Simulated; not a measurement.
# PdMn3N, LDA: a self-consistent calculation at fixed positions

Program: an electronic-structure code (development build), plane waves with its own PAW datasets. The cell is strained, with displaced atoms. It was generated, and needn't be a real material.

## Input

Lengths are in Å, energies in eV and positions fractional. Keys for the starting density, mixing and convergence are left out.

```yaml
crystal:
  lattice:
    - [3.847866, 0.064956, 0.073]
    - [0.064956, 4.013109, 0.036056]
    - [0.073, 0.036056, 3.869872]
  atoms:
    - { symbol: Pd, position: [0.994665, 0.040302, 0.967798], spin: 1, spin_axis: [-0.89563, -0.12374, 0.42724] }
    - { symbol: Mn, position: [0.963317, 0.469694, 0.487471], spin: 4.5, spin_axis: [-0.16968, 0.63751, -0.75152] }
    - { symbol: Mn, position: [0.485811, 0.029138, 0.518064], spin: 4.5, spin_axis: [0.37457, -0.67398, -0.63675] }
    - { symbol: Mn, position: [0.572959, 0.516739, 0.019728], spin: 4.5, spin_axis: [-0.43588, -0.11378, 0.89279] }
    - { symbol: "N", position: [0.542384, 0.492803, 0.537585] }
kpoints:
  mp_grid: { grid: [5, 5, 5], shift: [0.0, 0.5, 0.5] }
magnetization:
  noncollinear: true
  spin_orbit: false
scf:
  occupations: { method: fermi_dirac }
hamiltonian:
  pseudopotentials: { kind: paw }
  xc: lda
basis:
  ecutwfc: 420
```

## Result

- Free energy: -18741.9558 eV per cell, -3748.3912 eV per atom (its zero depends on the PAW datasets)
- Energy extrapolated to zero smearing: -18741.8830 eV per cell
- Valence electrons: 68
- k-points at the start of the run: 125
- Spin: spinor wavefunctions
- Total spin moment of the cell: about (0.2, -0.4, 0.0) μB

Electrons near each atom are the smooth valence density's integral over a sphere (radii in Å: Pd 1.40, Mn 1.40, N 1.02). The spheres may overlap, only waves up to 11 Å⁻¹ are summed, and the values aren't ionic charges. The spin moments are the program's own, under a smooth weight round each atom that overlaps its neighbours', so an atom can show some of a neighbour's spin and they needn't add up to the total.

| Atom | Electrons | Spin moment (x, y, z), μB |
|---|---|---|
| Pd 1 | 17.47 | 0.01, -0.02, 0.00 |
| Mn 2 | 15.63 | -0.31, 1.61, -0.96 |
| Mn 3 | 14.87 | 1.20, -1.88, -1.16 |
| Mn 4 | 15.11 | -0.74, -0.08, 2.13 |
| N 5 | 5.38 | -0.03, 0.10, -0.04 |

Long-wave Fourier components of the smooth valence density, as its integral over the cell times exp(-iG·r), in electrons:

| h k l | d, Å | Re | Im |
|---|---|---|---|
| 0 1 0 | 4.011 | -2.37 | -6.92 |
| 0 0 1 | 3.867 | -2.14 | 2.62 |
| 1 0 0 | 3.844 | -0.88 | 8.42 |
| 1 1 0 | 2.822 | 3.24 | -11.7 |
| 0 1 1 | 2.808 | 4.45 | 6.69 |
| 1 0 1 | 2.779 | 5.54 | 3.18 |
| 0 1 -1 | 2.760 | 2.81 | -2.28 |
| 1 -1 0 | 2.731 | 3.20 | -4.39 |
| 1 0 -1 | 2.677 | 4.18 | 1.76 |
| 1 1 1 | 2.324 | 29.2 | -2.09 |
| 1 -1 1 | 2.247 | 29.4 | 3.89 |
| 1 1 -1 | 2.238 | 29.0 | -4.12 |
| 1 -1 -1 | 2.216 | 29.9 | 1.85 |
| 0 2 0 | 2.006 | 29.9 | -4.88 |

This state isn't known to be the ground state.
